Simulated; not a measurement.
# SrTe, PBE: a self-consistent calculation at fixed positions

Program: an electronic-structure code (development build), plane waves with its own PAW datasets. The cell is a known structure type with other elements put in, then strained and with its atoms displaced. It was generated, and needn't be a real material.

## Input

Lengths are in Å, energies in eV and positions fractional. Keys for the starting density, mixing and convergence are left out.

```yaml
crystal:
  lattice:
    - [-0.027897, 3.215944, 3.296276]
    - [3.229774, -0.031645, 3.300023]
    - [3.281831, 3.271749, -0.083702]
  atoms:
    - { symbol: Sr, position: [0.01477, 0.979021, 0.977449] }
    - { symbol: Te, position: [0.249757, 0.268413, 0.231421] }
kpoints:
  mp_grid: { grid: [5, 5, 5], shift: [0.5, 0.5, 0.5] }
magnetization:
  spin_polarized: false
scf:
  occupations: { method: fermi_dirac }
  lower_state_search: "off"
hamiltonian:
  pseudopotentials: { kind: paw }
  xc: pbe
basis:
  ecutwfc: 420
```

## Result

- Free energy: -10525.7174 eV per cell, -5262.8587 eV per atom (its zero depends on the PAW datasets)
- Energy extrapolated to zero smearing: -10525.7174 eV per cell
- Valence electrons: 26
- k-points at the start of the run: 63
- Spin: not polarised

Electrons near each atom are the smooth valence density's integral over a sphere (radii in Å: Sr 1.40, Te 1.40). The spheres may overlap, only waves up to 11 Å⁻¹ are summed, and the values aren't ionic charges.

| Atom | Electrons |
|---|---|
| Sr 1 | 8.29 |
| Te 2 | 14.47 |

Long-wave Fourier components of the smooth valence density, as its integral over the cell times exp(-iG·r), in electrons:

| h k l | d, Å | Re | Im |
|---|---|---|---|
| 0 0 1 | 3.871 | 7.26 | -10.6 |
| 0 1 0 | 3.791 | 4.48 | -10.6 |
| 1 0 0 | 3.785 | 5.85 | -11.9 |
| 1 1 1 | 3.744 | 5.68 | 12.4 |
| 1 1 0 | 3.338 | -5.01 | 1.37 |
| 0 1 1 | 3.269 | -5.19 | 1.37 |
| 1 0 1 | 3.259 | -4.93 | -0.94 |
| 1 0 -1 | 2.364 | 10.5 | -1.63 |
| 0 1 -1 | 2.363 | 10.4 | -1.74 |
| 1 1 2 | 2.316 | 10.2 | 1.88 |
| 1 2 1 | 2.308 | 10.1 | 0.16 |
| 2 1 1 | 2.302 | 10.3 | 0.31 |
| 1 -1 0 | 2.300 | 10.1 | 0.14 |
| 1 1 -1 | 2.035 | 1.02 | -6.12 |

This state isn't known to be the ground state.
